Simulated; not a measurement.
# PbTiO3, a composed functional: a self-consistent calculation at fixed positions

Program: an electronic-structure code (development build), plane waves with its own PAW datasets. The cell matches entry 2107530 of the Crystallography Open Database, at 1.049 times its volume per atom.

## Input

Lengths are in Å, energies in eV and positions fractional. Keys for the starting density, mixing and convergence are left out.

```yaml
crystal:
  lattice:
    - [4.02789221, 0.0, 0.0]
    - [0.0, 4.02789221, 0.0]
    - [0.0, 0.0, 4.02789221]
  atoms:
    - { symbol: Pb, position: [0.0, 0.0, 0.0], spin: 0.0 }
    - { symbol: Ti, position: [0.5, 0.5, 0.5], spin: 1.0 }
    - { symbol: O, position: [0.0, 0.5, 0.5], spin: 0.0 }
    - { symbol: O, position: [0.5, 0.0, 0.5], spin: 0.0 }
    - { symbol: O, position: [0.5, 0.5, 0.0], spin: 0.0 }
kpoints:
  mp_grid: { grid: [3, 3, 3], shift: [0, 0, 0] }
magnetization:
  spin_polarized: true
scf:
  occupations: { method: cold, width: 0.0284 }
hamiltonian:
  pseudopotentials: { kind: paw }
  xc:
    exchange: pbe
    correlation: pbe
    exx: { coeff: 0.461, omega: 0.178 }
basis:
  ecutwfc: 420
```

## Result

The hybrid ran on the mesh above. Its free energy and density were then corrected to a 5×5×5 mesh, by adding the change that a PBE run showed between the two meshes.

- Free energy: -16116.9511 eV per cell, -3223.3902 eV per atom (its zero depends on the PAW datasets)
- Valence electrons: 44
- k-points at the start of the run: 4
- Spin: collinear, with every site's spin moment under 0.01 μB

Electrons near each atom are the smooth valence density's integral over a sphere (radii in Å: Pb 1.40, Ti 1.40, O 0.95). The spheres may overlap, only waves up to 11 Å⁻¹ are summed, and the values aren't ionic charges.

| Atom | Electrons |
|---|---|
| Pb 1 | 11.68 |
| Ti 2 | 11.35 |
| O 3 | 5.73 |
| O 4 | 5.73 |
| O 5 | 5.73 |

Long-wave Fourier components of the smooth valence density, as its integral over the cell times exp(-iG·r), in electrons:

| h k l | d, Å | Re | Im |
|---|---|---|---|
| 0 0 1 | 4.028 | -4.28 | 0.00 |
| 0 1 0 | 4.028 | -4.28 | 0.00 |
| 1 0 0 | 4.028 | -4.28 | 0.00 |
| 0 1 1 | 2.848 | 9.34 | 0.00 |
| 0 1 -1 | 2.848 | 9.34 | 0.00 |
| 1 0 1 | 2.848 | 9.34 | 0.00 |
| 1 0 -1 | 2.848 | 9.34 | 0.00 |
| 1 1 0 | 2.848 | 9.34 | 0.00 |
| 1 -1 0 | 2.848 | 9.34 | 0.00 |
| 1 1 1 | 2.325 | 11.0 | 0.00 |
| 1 1 -1 | 2.325 | 11.0 | 0.00 |
| 1 -1 1 | 2.325 | 11.0 | 0.00 |
| 1 -1 -1 | 2.325 | 11.0 | 0.00 |
| 0 0 2 | 2.014 | 18.3 | 0.00 |

This state isn't known to be the ground state.
